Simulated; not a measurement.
# NdKS2, PBE: a self-consistent calculation at fixed positions

Program: an electronic-structure code (development build), plane waves with its own PAW datasets. The cell is a known structure type with other elements put in, then strained and with its atoms displaced. It was generated, and needn't be a real material.

## Input

Lengths are in Å, energies in eV and positions fractional. Keys for the starting density, mixing and convergence are left out.

```yaml
crystal:
  lattice:
    - [3.851734, 0.031223, 0.029679]
    - [-1.898827, 3.341705, -0.010488]
    - [-1.862062, 1.11277, 7.165964]
  atoms:
    - { symbol: Nd, position: [0.474314, 0.444927, 0.493646] }
    - { symbol: K, position: [0.969545, 0.996729, 0.965192] }
    - { symbol: S, position: [0.19521, 0.701146, 0.694892] }
    - { symbol: S, position: [0.716227, 0.182624, 0.306283] }
kpoints:
  mp_grid: { grid: [5, 5, 3], shift: [0.0, 0.5, 0.0] }
magnetization:
  spin_polarized: false
scf:
  occupations: { method: fermi_dirac }
  lower_state_search: "off"
hamiltonian:
  pseudopotentials: { kind: paw }
  xc: pbe
basis:
  ecutwfc: 420
```

## Result

- Free energy: -10677.6886 eV per cell, -2669.4221 eV per atom (its zero depends on the PAW datasets)
- Energy extrapolated to zero smearing: -10677.4172 eV per cell
- Valence electrons: 35
- k-points at the start of the run: 38
- Spin: not polarised

Electrons near each atom are the smooth valence density's integral over a sphere (radii in Å: Nd 1.40, K 1.40, S 1.32). The spheres may overlap, only waves up to 11 Å⁻¹ are summed, and the values aren't ionic charges.

| Atom | Electrons |
|---|---|
| Nd 1 | 11.80 |
| K 2 | 7.91 |
| S 3 | 5.53 |
| S 4 | 5.54 |

Long-wave Fourier components of the smooth valence density, as its integral over the cell times exp(-iG·r), in electrons:

| h k l | d, Å | Re | Im |
|---|---|---|---|
| 0 0 1 | 7.179 | -7.93 | 1.25 |
| 0 0 2 | 3.589 | 7.86 | 3.14 |
| 1 0 0 | 3.331 | -1.45 | -0.02 |
| 0 1 0 | 3.316 | -1.06 | -2.23 |
| 1 -1 -1 | 3.273 | -0.18 | 1.26 |
| 0 1 1 | 3.207 | 6.41 | 1.91 |
| 1 0 -1 | 3.198 | 6.87 | -0.90 |
| 1 -1 0 | 3.181 | 6.30 | 0.11 |
| 1 0 1 | 2.872 | 15.0 | 4.41 |
| 0 1 -1 | 2.846 | 14.8 | 2.56 |
| 1 -1 -2 | 2.809 | 14.4 | -3.11 |
| 0 1 2 | 2.651 | 1.35 | 0.55 |
| 1 -1 1 | 2.644 | 0.58 | 2.31 |
| 1 0 -2 | 2.633 | 1.20 | -0.80 |

This state isn't known to be the ground state.
